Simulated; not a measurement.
# S8Zn2In4, a composed functional: a self-consistent calculation at fixed positions

Program: an electronic-structure code (development build), plane waves with its own PAW datasets. The cell is a slab in vacuum. It was generated, and needn't be a real material.

## Input

Lengths are in Å, energies in eV and positions fractional. Keys for the starting density, mixing and convergence are left out.

```yaml
crystal:
  lattice:
    - [3.826233, 0.0, 0.0]
    - [-1.951228, 3.235408, 0.0]
    - [0.0, 0.0, 37.78036829]
  atoms:
    - { symbol: S, position: [0.338421, 0.734885, 0.30054886] }
    - { symbol: S, position: [0.097367, 0.047753, 0.6135923] }
    - { symbol: S, position: [0.043574, 0.994382, 0.46191794] }
    - { symbol: S, position: [0.842428, 0.375049, 0.77501543] }
    - { symbol: S, position: [0.772448, 0.352586, 0.37359599] }
    - { symbol: S, position: [0.492473, 0.716374, 0.69377093] }
    - { symbol: S, position: [0.077041, 0.990146, 0.22498457] }
    - { symbol: S, position: [0.719275, 0.372621, 0.53281827] }
    - { symbol: Zn, position: [0.368559, 0.665576, 0.24099744] }
    - { symbol: Zn, position: [0.057811, 0.013622, 0.56141692] }
    - { symbol: In, position: [0.953319, 0.026287, 0.3332329] }
    - { symbol: In, position: [0.783522, 0.366147, 0.64716324] }
    - { symbol: In, position: [0.718331, 0.382058, 0.43264682] }
    - { symbol: In, position: [0.424643, 0.666008, 0.74804084] }
kpoints:
  mp_grid: { grid: [6, 6, 1], shift: [0.0, 0.0, 0.0] }
magnetization:
  spin_polarized: false
scf:
  occupations: { method: fermi_dirac }
  lower_state_search: "off"
hamiltonian:
  pseudopotentials: { kind: paw }
  xc: { exchange: { slater: 0.52, rpbe: 0.48 }, correlation: pbesol }
efield:
  axis: 3
  dipole_correction: true
  amplitude: 0.107
basis:
  ecutwfc: 420
```

## Result

- Free energy: -35630.2732 eV per cell, -2545.0195 eV per atom (its zero depends on the PAW datasets)
- Energy extrapolated to zero smearing: -35630.2317 eV per cell
- Valence electrons: 124
- k-points at the start of the run: 20
- Spin: not polarised

Electrons near each atom are the smooth valence density's integral over a sphere (radii in Å: S 1.32, Zn 1.40, In 1.40). The spheres may overlap, only waves up to 11 Å⁻¹ are summed, and the values aren't ionic charges.

| Atom | Electrons |
|---|---|
| S 1 | 5.46 |
| S 2 | 5.66 |
| S 3 | 5.38 |
| S 4 | 5.52 |
| S 5 | 5.57 |
| S 6 | 5.59 |
| S 7 | 5.42 |
| S 8 | 5.23 |
| Zn 9 | 11.73 |
| Zn 10 | 11.76 |
| In 11 | 11.67 |
| In 12 | 11.48 |
| In 13 | 11.80 |
| In 14 | 12.11 |

Long-wave Fourier components of the smooth valence density, as its integral over the cell times exp(-iG·r), in electrons:

| h k l | d, Å | Re | Im |
|---|---|---|---|
| 0 0 1 | 37.780 | -59.0 | -1.33 |
| 0 0 2 | 18.890 | -26.5 | -1.57 |
| 0 0 3 | 12.594 | 16.8 | 3.35 |
| 0 0 4 | 9.445 | 13.4 | -1.49 |
| 0 0 5 | 7.556 | 8.18 | 0.37 |
| 0 0 6 | 6.297 | -19.5 | 1.35 |
| 0 0 7 | 5.397 | -5.48 | -5.77 |
| 0 0 8 | 4.723 | -0.29 | 3.34 |
| 0 0 9 | 4.198 | 37.7 | 9.86 |
| 0 0 10 | 3.778 | -36.5 | -15.7 |
| 0 0 11 | 3.435 | 0.11 | 2.43 |
| 1 -1 0 | 3.311 | 1.41 | 3.50 |
| 1 -1 1 | 3.298 | -1.96 | 8.66 |
| 1 -1 -1 | 3.298 | -6.92 | 16.8 |

This state isn't known to be the ground state.
